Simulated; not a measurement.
# K3Ag2As2, r2SCAN: a self-consistent calculation at fixed positions

Program: an electronic-structure code (development build), plane waves with its own PAW datasets. The cell is a crystal's, with a point defect. It was generated, and needn't be a real material.

## Input

Lengths are in Å, energies in eV and positions fractional. Keys for the starting density, mixing and convergence are left out.

```yaml
crystal:
  lattice:
    - [2.827475, 5.070546, -0.066872]
    - [-2.869028, 5.094537, 0.016344]
    - [-2.954046, 1.671513, 6.946388]
  atoms:
    - { symbol: K, position: [0.485321, 0.966874, 0.50134] }
    - { symbol: Ag, position: [0.475361, 0.533032, 0.982592] }
    - { symbol: Ag, position: [0.987592, 0.550436, 0.958346] }
    - { symbol: K, position: [0.02359, 0.837363, 0.271921] }
    - { symbol: K, position: [0.909989, 0.195477, 0.700038] }
    - { symbol: As, position: [0.74191, 0.505349, 0.26219] }
    - { symbol: As, position: [0.236917, 0.537809, 0.741707] }
kpoints:
  mp_grid: { grid: [4, 4, 3], shift: [0.0, 0.0, 0.0] }
magnetization:
  spin_polarized: false
scf:
  occupations: { method: fermi_dirac }
  lower_state_search: "off"
hamiltonian:
  pseudopotentials: { kind: paw }
  xc: r2scan
basis:
  ecutwfc: 500
```

## Result

- Free energy: -29565.8526 eV per cell, -4223.6932 eV per atom (its zero depends on the PAW datasets)
- Energy extrapolated to zero smearing: -29565.7995 eV per cell
- Valence electrons: 95
- k-points at the start of the run: 26
- Spin: not polarised

Electrons near each atom are the smooth valence density's integral over a sphere (radii in Å: K 1.40, Ag 1.40, As 1.40). The spheres may overlap, only waves up to 11 Å⁻¹ are summed, and the values aren't ionic charges.

| Atom | Electrons |
|---|---|
| K 1 | 7.82 |
| Ag 2 | 18.26 |
| Ag 3 | 18.25 |
| K 4 | 7.87 |
| K 5 | 7.89 |
| As 6 | 14.02 |
| As 7 | 14.43 |

Long-wave Fourier components of the smooth valence density, as its integral over the cell times exp(-iG·r), in electrons:

| h k l | d, Å | Re | Im |
|---|---|---|---|
| 0 0 1 | 6.911 | 21.2 | 6.17 |
| 1 1 0 | 4.948 | 5.97 | 1.80 |
| 0 1 1 | 4.871 | -28.9 | 1.11 |
| 1 0 0 | 4.782 | 6.28 | 0.84 |
| 1 1 1 | 4.545 | -12.0 | 5.80 |
| 1 0 -1 | 4.520 | -16.9 | -4.67 |
| 0 1 0 | 4.458 | -42.5 | 12.2 |
| 1 1 -1 | 3.647 | 19.6 | 4.89 |
| 0 1 2 | 3.631 | -9.12 | -6.27 |
| 1 0 1 | 3.527 | 21.4 | 0.82 |
| 0 0 2 | 3.455 | -0.82 | 8.62 |
| 1 0 -2 | 3.227 | -14.8 | -5.61 |
| 1 1 2 | 3.197 | -13.5 | -5.90 |
| 0 1 -1 | 3.157 | -35.0 | 11.6 |

This state isn't known to be the ground state.
